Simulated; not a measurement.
# Li4Y4O8, revPBE: a self-consistent calculation at fixed positions

Program: an electronic-structure code (development build), plane waves with its own PAW datasets. The cell matches entry 1008941 of the Crystallography Open Database, at 0.993 times its volume per atom.

## Input

Lengths are in Å, energies in eV and positions fractional. Keys for the starting density, mixing and convergence are left out.

```yaml
crystal:
  lattice:
    - [6.105605, 0.0, 0.0]
    - [0.0, 6.170452, 0.0]
    - [-2.984653, 0.0, 5.42906]
  atoms:
    - { symbol: Li, position: [0.25, 0.625, 0.0] }
    - { symbol: Li, position: [0.75, 0.125, 0.5] }
    - { symbol: Li, position: [0.75, 0.375, 0.0] }
    - { symbol: Li, position: [0.25, 0.875, 0.5] }
    - { symbol: "Y", position: [0.25, 0.125, 0.0] }
    - { symbol: "Y", position: [0.75, 0.625, 0.5] }
    - { symbol: "Y", position: [0.75, 0.875, 0.0] }
    - { symbol: "Y", position: [0.25, 0.375, 0.5] }
    - { symbol: O, position: [0.0, 0.15, 0.2] }
    - { symbol: O, position: [0.0, 0.65, 0.3] }
    - { symbol: O, position: [0.0, 0.85, 0.8] }
    - { symbol: O, position: [0.0, 0.35, 0.7] }
    - { symbol: O, position: [0.45, 0.1, 0.75] }
    - { symbol: O, position: [0.55, 0.6, 0.75] }
    - { symbol: O, position: [0.55, 0.9, 0.25] }
    - { symbol: O, position: [0.45, 0.4, 0.25] }
kpoints:
  mp_grid: { grid: [4, 3, 4], shift: [0.5, 0.5, 0.0] }
magnetization:
  spin_polarized: false
scf:
  occupations: { method: fermi_dirac, width: 0.0599 }
  lower_state_search: "off"
hamiltonian:
  pseudopotentials: { kind: paw }
  xc: revpbe
basis:
  ecutwfc: 420
```

## Result

- Free energy: -20810.8764 eV per cell, -1300.6798 eV per atom (its zero depends on the PAW datasets)
- Energy extrapolated to zero smearing: -20810.8764 eV per cell
- Valence electrons: 104
- k-points at the start of the run: 16
- Spin: not polarised

Electrons near each atom are the smooth valence density's integral over a sphere (radii in Å: Li 1.40, Y 1.40, O 0.95). The spheres may overlap, only waves up to 11 Å⁻¹ are summed, and the values aren't ionic charges.

| Atom | Electrons |
|---|---|
| Li 1 | 3.04 |
| Li 2 | 3.04 |
| Li 3 | 3.04 |
| Li 4 | 3.04 |
| Y 5 | 9.13 |
| Y 6 | 9.13 |
| Y 7 | 9.13 |
| Y 8 | 9.13 |
| O 9 | 5.72 |
| O 10 | 5.72 |
| O 11 | 5.72 |
| O 12 | 5.72 |
| O 13 | 5.72 |
| O 14 | 5.72 |
| O 15 | 5.72 |
| O 16 | 5.72 |

Long-wave Fourier components of the smooth valence density, as its integral over the cell times exp(-iG·r), in electrons:

| h k l | d, Å | Re | Im |
|---|---|---|---|
| 1 0 0 | 5.350 | 1.18 | 0.00 |
| 0 1 1 | 4.076 | 17.6 | 0.00 |
| 0 1 -1 | 4.076 | 17.6 | 0.00 |
| 1 1 0 | 4.042 | -17.5 | 0.00 |
| 1 -1 0 | 4.042 | 17.5 | 0.00 |
| 1 1 -1 | 4.018 | -1.51 | 0.00 |
| 1 -1 -1 | 4.018 | -1.51 | 0.00 |
| 1 0 -2 | 3.096 | 2.76 | 0.00 |
| 1 1 1 | 2.792 | 7.63 | 0.00 |
| 1 -1 1 | 2.792 | 7.63 | 0.00 |
| 1 1 -2 | 2.768 | 2.85 | 0.00 |
| 1 -1 -2 | 2.768 | -2.85 | 0.00 |
| 2 1 -1 | 2.736 | 2.90 | 0.00 |
| 2 -1 -1 | 2.736 | 2.90 | 0.00 |

This state isn't known to be the ground state.
